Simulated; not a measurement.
# Zr2Se2Ge2, PBE: a self-consistent calculation at fixed positions

Program: an electronic-structure code (development build), plane waves with its own PAW datasets. The cell is strained, with displaced atoms. It was generated, and needn't be a real material.

## Input

Lengths are in Å, energies in eV and positions fractional. Keys for the starting density, mixing and convergence are left out.

```yaml
crystal:
  lattice:
    - [3.640748, -0.015318, 0.045968]
    - [-0.015318, 3.690144, 0.034454]
    - [0.102591, 0.076895, 8.270613]
  atoms:
    - { symbol: Zr, position: [0.008397, 0.482326, 0.259994] }
    - { symbol: Zr, position: [0.483405, 0.021581, 0.745311] }
    - { symbol: Se, position: [0.025799, 0.494922, 0.618268] }
    - { symbol: Se, position: [0.525868, 0.987187, 0.378596] }
    - { symbol: Ge, position: [0.973956, 0.982845, 0.005376] }
    - { symbol: Ge, position: [0.53792, 0.536997, 0.998995] }
kpoints:
  mp_grid: { grid: [5, 5, 2], shift: [0.0, 0.0, 0.0] }
magnetization:
  spin_polarized: false
scf:
  occupations: { method: fermi_dirac }
  lower_state_search: "off"
hamiltonian:
  pseudopotentials: { kind: paw }
  xc: pbe
basis:
  ecutwfc: 420
```

## Result

- Free energy: -27901.4680 eV per cell, -4650.2447 eV per atom (its zero depends on the PAW datasets)
- Energy extrapolated to zero smearing: -27901.4449 eV per cell
- Valence electrons: 84
- k-points at the start of the run: 26
- Spin: not polarised

Electrons near each atom are the smooth valence density's integral over a sphere (radii in Å: Zr 1.40, Se 1.40, Ge 1.40). The spheres may overlap, only waves up to 11 Å⁻¹ are summed, and the values aren't ionic charges.

| Atom | Electrons |
|---|---|
| Zr 1 | 10.07 |
| Zr 2 | 10.05 |
| Se 3 | 15.20 |
| Se 4 | 15.21 |
| Ge 5 | 13.36 |
| Ge 6 | 13.35 |

Long-wave Fourier components of the smooth valence density, as its integral over the cell times exp(-iG·r), in electrons:

| h k l | d, Å | Re | Im |
|---|---|---|---|
| 0 0 1 | 8.268 | 3.41 | -0.56 |
| 0 0 2 | 4.134 | 8.32 | -0.06 |
| 0 1 0 | 3.690 | 0.17 | 2.43 |
| 1 0 0 | 3.640 | 0.19 | 3.14 |
| 0 1 1 | 3.393 | 1.72 | 0.11 |
| 1 0 1 | 3.363 | 2.76 | 6.22 |
| 0 1 -1 | 3.346 | -0.48 | 6.29 |
| 1 0 -1 | 3.301 | -3.19 | 1.98 |
| 0 1 2 | 2.779 | -1.35 | 23.5 |
| 1 0 2 | 2.767 | -2.76 | -15.7 |
| 0 0 3 | 2.756 | 32.6 | -0.42 |
| 0 1 -2 | 2.727 | 0.86 | -14.3 |
| 1 0 -2 | 2.698 | 3.73 | 24.2 |
| 1 -1 0 | 2.603 | -11.1 | 4.34 |

This state isn't known to be the ground state.
